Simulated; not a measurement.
# In2Br2, PBE: a self-consistent calculation at fixed positions

Program: an electronic-structure code (development build), plane waves with its own PAW datasets. The cell is a known structure type with other elements put in, then strained and with its atoms displaced. It was generated, and needn't be a real material.

## Input

Lengths are in Å, energies in eV and positions fractional. Keys for the starting density, mixing and convergence are left out.

```yaml
crystal:
  lattice:
    - [4.489263, -0.0827, -0.001655]
    - [2.355589, -6.137313, 0.074009]
    - [0.001706, 0.057487, -4.356006]
  atoms:
    - { symbol: In, position: [0.421959, 0.182058, 0.769445] }
    - { symbol: In, position: [0.628287, 0.895176, 0.21268] }
    - { symbol: Br, position: [0.150728, 0.680039, 0.792354] }
    - { symbol: Br, position: [0.859178, 0.292374, 0.161386] }
kpoints:
  mp_grid: { grid: [4, 3, 4], shift: [0.5, 0.0, 0.0] }
magnetization:
  spin_polarized: false
scf:
  occupations: { method: fermi_dirac }
  lower_state_search: "off"
hamiltonian:
  pseudopotentials: { kind: paw }
  xc: pbe
basis:
  ecutwfc: 420
```

## Result

- Free energy: -16763.7405 eV per cell, -4190.9351 eV per atom (its zero depends on the PAW datasets)
- Energy extrapolated to zero smearing: -16763.7359 eV per cell
- Valence electrons: 40
- k-points at the start of the run: 24
- Spin: not polarised

Electrons near each atom are the smooth valence density's integral over a sphere (radii in Å: In 1.40, Br 1.40). The spheres may overlap, only waves up to 11 Å⁻¹ are summed, and the values aren't ionic charges.

| Atom | Electrons |
|---|---|
| In 1 | 11.41 |
| In 2 | 11.39 |
| Br 3 | 6.04 |
| Br 4 | 6.07 |

Long-wave Fourier components of the smooth valence density, as the integral over the cell of the density times exp(-iG·r), in electrons:

| h k l | d, Å | Re | Im |
|---|---|---|---|
| 0 1 0 | 6.091 | 9.40 | -3.60 |
| 0 0 1 | 4.355 | 7.07 | 0.76 |
| 1 1 0 | 4.261 | -12.2 | 7.46 |
| 1 0 0 | 4.161 | -9.50 | 2.19 |
| 0 1 -1 | 3.586 | -5.39 | 3.03 |
| 0 1 1 | 3.501 | 7.52 | -4.44 |
| 1 2 0 | 3.067 | -10.9 | 2.92 |
| 1 1 -1 | 3.057 | 6.89 | -1.00 |
| 0 2 0 | 3.046 | -7.35 | 0.74 |
| 1 1 1 | 3.034 | -9.17 | 1.44 |
| 1 0 1 | 3.024 | 12.4 | -0.04 |
| 1 0 -1 | 2.994 | -13.4 | 2.83 |
| 1 -1 0 | 2.958 | -5.79 | 0.58 |
| 1 2 -1 | 2.530 | 7.36 | -6.85 |

This state isn't known to be the ground state.
